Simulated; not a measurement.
# Ga3Nb, r2SCAN: a self-consistent calculation at fixed positions

Program: an electronic-structure code (development build), plane waves with its own PAW datasets. The cell is a known structure type with other elements put in, at an estimated volume. It was generated, and needn't be a real material.

## Input

Lengths are in Å, energies in eV and positions fractional. Keys for the starting density, mixing and convergence are left out.

```yaml
crystal:
  lattice:
    - [4.342409, 0.0, 0.0]
    - [0.0, 4.342409, 0.0]
    - [0.0, 0.0, 4.342409]
  atoms:
    - { symbol: Ga, position: [0.0, 0.5, 0.5] }
    - { symbol: Ga, position: [0.5, 0.0, 0.5] }
    - { symbol: Ga, position: [0.5, 0.5, 0.0] }
    - { symbol: Nb, position: [0.0, 0.0, 0.0] }
kpoints:
  mp_grid: { grid: [4, 4, 4], shift: [0.0, 0.0, 0.0] }
magnetization:
  spin_polarized: false
scf:
  occupations: { method: fermi_dirac }
  lower_state_search: "off"
hamiltonian:
  pseudopotentials: { kind: paw }
  xc: r2scan
basis:
  ecutwfc: 500
```

## Result

- Free energy: -15933.7490 eV per cell, -3983.4372 eV per atom (its zero depends on the PAW datasets)
- Energy extrapolated to zero smearing: -15933.6895 eV per cell
- Valence electrons: 52
- k-points at the start of the run: 10
- Spin: not polarised

Electrons near each atom are the smooth valence density's integral over a sphere (radii in Å: Ga 1.40, Nb 1.40). The spheres may overlap, only waves up to 11 Å⁻¹ are summed, and the values aren't ionic charges.

| Atom | Electrons |
|---|---|
| Ga 1 | 11.83 |
| Ga 2 | 11.83 |
| Ga 3 | 11.83 |
| Nb 4 | 10.97 |

Long-wave Fourier components of the smooth valence density, as the integral over the cell of the density times exp(-iG·r), in electrons:

| h k l | d, Å | Re | Im |
|---|---|---|---|
| 0 0 1 | 4.342 | -1.45 | 0.00 |
| 0 1 0 | 4.342 | -1.45 | 0.00 |
| 1 0 0 | 4.342 | -1.45 | 0.00 |
| 0 1 1 | 3.071 | -2.37 | 0.00 |
| 0 1 -1 | 3.071 | -2.37 | 0.00 |
| 1 0 1 | 3.071 | -2.37 | 0.00 |
| 1 0 -1 | 3.071 | -2.37 | 0.00 |
| 1 1 0 | 3.071 | -2.37 | 0.00 |
| 1 -1 0 | 3.071 | -2.37 | 0.00 |
| 1 1 1 | 2.507 | 29.7 | 0.00 |
| 1 1 -1 | 2.507 | 29.7 | 0.00 |
| 1 -1 1 | 2.507 | 29.7 | 0.00 |
| 1 -1 -1 | 2.507 | 29.7 | 0.00 |
| 0 0 2 | 2.171 | 26.3 | 0.00 |

This state isn't known to be the ground state.
